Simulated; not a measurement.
# O2, r2SCAN: a self-consistent calculation at fixed positions

Program: an electronic-structure code (development build), plane waves with its own PAW datasets. The cell is a known structure type with other elements put in, at an estimated volume. It was generated, and needn't be a real material.

## Input

Lengths are in Å, energies in eV and positions fractional. Keys for the starting density, mixing and convergence are left out.

```yaml
crystal:
  lattice:
    - [1.215664, 2.105592, 0.0]
    - [-1.215664, 2.105592, 0.0]
    - [0.0, 0.0, 3.828486]
  atoms:
    - { symbol: O, position: [0.33333, 0.33334, 0.25] }
    - { symbol: O, position: [0.66666, 0.66667, 0.75] }
kpoints:
  mp_grid: { grid: [8, 8, 5], shift: [0.0, 0.0, 0.5] }
magnetization:
  spin_polarized: false
scf:
  occupations: { method: cold, width: 0.0177 }
  lower_state_search: "off"
hamiltonian:
  pseudopotentials: { kind: paw }
  xc: r2scan
basis:
  ecutwfc: 500
```

## Result

- Free energy: -1125.5288 eV per cell, -562.7644 eV per atom (its zero depends on the PAW datasets)
- Energy extrapolated to zero smearing: -1125.5289 eV per cell
- Valence electrons: 12
- k-points at the start of the run: 30
- Spin: not polarised

Electrons near each atom are the smooth valence density's integral over a sphere (radii in Å: O 0.95). The spheres may overlap, only waves up to 11 Å⁻¹ are summed, and the values aren't ionic charges.

| Atom | Electrons |
|---|---|
| O 1 | 5.04 |
| O 2 | 5.04 |

Long-wave Fourier components of the smooth valence density, as its integral over the cell times exp(-iG·r), in electrons:

| h k l | d, Å | Re | Im |
|---|---|---|---|
| 0 1 0 | 2.106 | -2.99 | 0.00 |
| 1 0 0 | 2.106 | -2.99 | 0.00 |
| 1 1 0 | 2.106 | -2.99 | 0.00 |
| 0 0 2 | 1.914 | -5.29 | 0.00 |
| 0 1 1 | 1.845 | -4.32 | 0.00 |
| 0 1 -1 | 1.845 | 4.32 | 0.00 |
| 1 0 1 | 1.845 | -4.32 | 0.00 |
| 1 0 -1 | 1.845 | 4.32 | 0.00 |
| 1 1 1 | 1.845 | 4.32 | 0.00 |
| 1 1 -1 | 1.845 | -4.32 | 0.00 |
| 0 1 2 | 1.416 | 1.52 | 0.00 |
| 0 1 -2 | 1.416 | 1.52 | 0.00 |
| 1 0 2 | 1.416 | 1.52 | 0.00 |
| 1 0 -2 | 1.416 | 1.52 | 0.00 |

This state isn't known to be the ground state.
